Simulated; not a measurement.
# ErP, PBE: a self-consistent calculation at fixed positions

Program: an electronic-structure code (development build), plane waves with its own PAW datasets. The cell is a known structure type with other elements put in, then strained and with its atoms displaced. It was generated, and needn't be a real material.

## Input

Lengths are in Å, energies in eV and positions fractional. Keys for the starting density, mixing and convergence are left out.

```yaml
crystal:
  lattice:
    - [-0.088775, 2.919696, 2.872599]
    - [2.710065, 0.044421, 2.739402]
    - [2.671207, 2.747642, 0.083279]
  atoms:
    - { symbol: Er, position: [0.97037, 0.023542, 0.995486] }
    - { symbol: P, position: [0.507383, 0.545605, 0.468133] }
kpoints:
  mp_grid: { grid: [5, 6, 6], shift: [0.0, 0.5, 0.0] }
magnetization:
  spin_polarized: false
scf:
  occupations: { method: fermi_dirac }
  lower_state_search: "off"
hamiltonian:
  pseudopotentials: { kind: paw }
  xc: pbe
basis:
  ecutwfc: 420
```

## Result

- Free energy: -12844.2585 eV per cell, -6422.1292 eV per atom (its zero depends on the PAW datasets)
- Energy extrapolated to zero smearing: -12843.9993 eV per cell
- Valence electrons: 27
- k-points at the start of the run: 90
- Spin: not polarised

Electrons near each atom are the smooth valence density's integral over a sphere (radii in Å: Er 1.40, P 1.39). The spheres may overlap, only waves up to 11 Å⁻¹ are summed, and the values aren't ionic charges.

| Atom | Electrons |
|---|---|
| Er 1 | 20.08 |
| P 2 | 4.64 |

Long-wave Fourier components of the smooth valence density, as its integral over the cell times exp(-iG·r), in electrons:

| h k l | d, Å | Re | Im |
|---|---|---|---|
| 1 0 0 | 3.348 | 13.0 | 3.00 |
| 1 1 1 | 3.208 | 13.0 | 1.31 |
| 0 1 0 | 3.143 | 12.8 | -1.62 |
| 0 0 1 | 3.085 | 12.9 | 0.02 |
| 1 0 1 | 2.803 | 15.1 | 3.19 |
| 1 1 0 | 2.758 | 15.1 | 0.01 |
| 0 1 1 | 2.733 | 14.9 | -1.74 |
| 2 1 1 | 2.046 | 10.5 | 2.55 |
| 1 -1 0 | 2.002 | 9.94 | 3.42 |
| 1 0 -1 | 1.956 | 10.0 | 1.50 |
| 1 2 1 | 1.926 | 9.90 | -0.88 |
| 1 1 2 | 1.914 | 9.84 | 0.93 |
| 0 1 -1 | 1.894 | 9.57 | -1.76 |
| 2 0 1 | 1.746 | 7.96 | 3.38 |

This state isn't known to be the ground state.
